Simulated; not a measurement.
# Pb4Te4, PBE: a self-consistent calculation at fixed positions

Program: an electronic-structure code (development build), plane waves with its own PAW datasets. The cell is strained, with displaced atoms. It was generated, and needn't be a real material.

## Input

Lengths are in Å, energies in eV and positions fractional. Keys for the starting density, mixing and convergence are left out.

```yaml
crystal:
  lattice:
    - [-6.297549, 3.315896, 3.07729]
    - [3.296105, -3.458961, 6.592305]
    - [3.217915, 3.429708, 0.024468]
  atoms:
    - { symbol: Pb, position: [0.998874, 0.96553, 0.017562] }
    - { symbol: Pb, position: [0.982623, 0.517431, 0.481288] }
    - { symbol: Pb, position: [0.461479, 0.704941, 0.279716] }
    - { symbol: Pb, position: [0.468966, 0.258167, 0.720177] }
    - { symbol: Te, position: [0.281884, 0.457011, 0.104679] }
    - { symbol: Te, position: [0.228612, 0.870327, 0.659928] }
    - { symbol: Te, position: [0.68607, 0.120122, 0.300858] }
    - { symbol: Te, position: [0.739169, 0.618855, 0.885082] }
kpoints:
  mp_grid: { grid: [3, 3, 4], shift: [0.0, 0.0, 0.0] }
magnetization:
  spin_polarized: false
scf:
  occupations: { method: fermi_dirac }
  lower_state_search: "off"
hamiltonian:
  pseudopotentials: { kind: paw }
  xc: pbe
basis:
  ecutwfc: 420
```

## Result

- Free energy: -75544.4104 eV per cell, -9443.0513 eV per atom (its zero depends on the PAW datasets)
- Energy extrapolated to zero smearing: -75544.4059 eV per cell
- Valence electrons: 120
- k-points at the start of the run: 19
- Spin: not polarised

Electrons near each atom are the smooth valence density's integral over a sphere (radii in Å: Pb 1.40, Te 1.40). The spheres may overlap, only waves up to 11 Å⁻¹ are summed, and the values aren't ionic charges.

| Atom | Electrons |
|---|---|
| Pb 1 | 11.89 |
| Pb 2 | 11.88 |
| Pb 3 | 12.34 |
| Pb 4 | 11.88 |
| Te 5 | 14.52 |
| Te 6 | 14.13 |
| Te 7 | 14.03 |
| Te 8 | 14.11 |

Long-wave Fourier components of the smooth valence density, as its integral over the cell times exp(-iG·r), in electrons:

| h k l | d, Å | Re | Im |
|---|---|---|---|
| 0 1 0 | 7.970 | -8.44 | 10.2 |
| 1 0 0 | 7.369 | -7.11 | -4.57 |
| 1 -1 0 | 6.055 | -1.80 | -6.85 |
| 1 1 0 | 4.936 | 9.46 | 11.1 |
| 0 0 1 | 4.550 | 4.73 | -3.13 |
| 1 0 -1 | 4.398 | -3.43 | -2.11 |
| 0 1 -1 | 4.091 | 0.13 | 0.38 |
| 0 2 0 | 3.985 | 11.2 | -7.68 |
| 1 -1 -1 | 3.926 | -5.85 | -2.59 |
| 1 -2 0 | 3.846 | -6.24 | -14.0 |
| 0 1 1 | 3.825 | -6.25 | 4.43 |
| 1 1 -1 | 3.779 | -6.42 | 10.2 |
| 2 0 0 | 3.684 | -5.46 | 1.55 |
| 2 -1 0 | 3.636 | 4.27 | -8.99 |

This state isn't known to be the ground state.
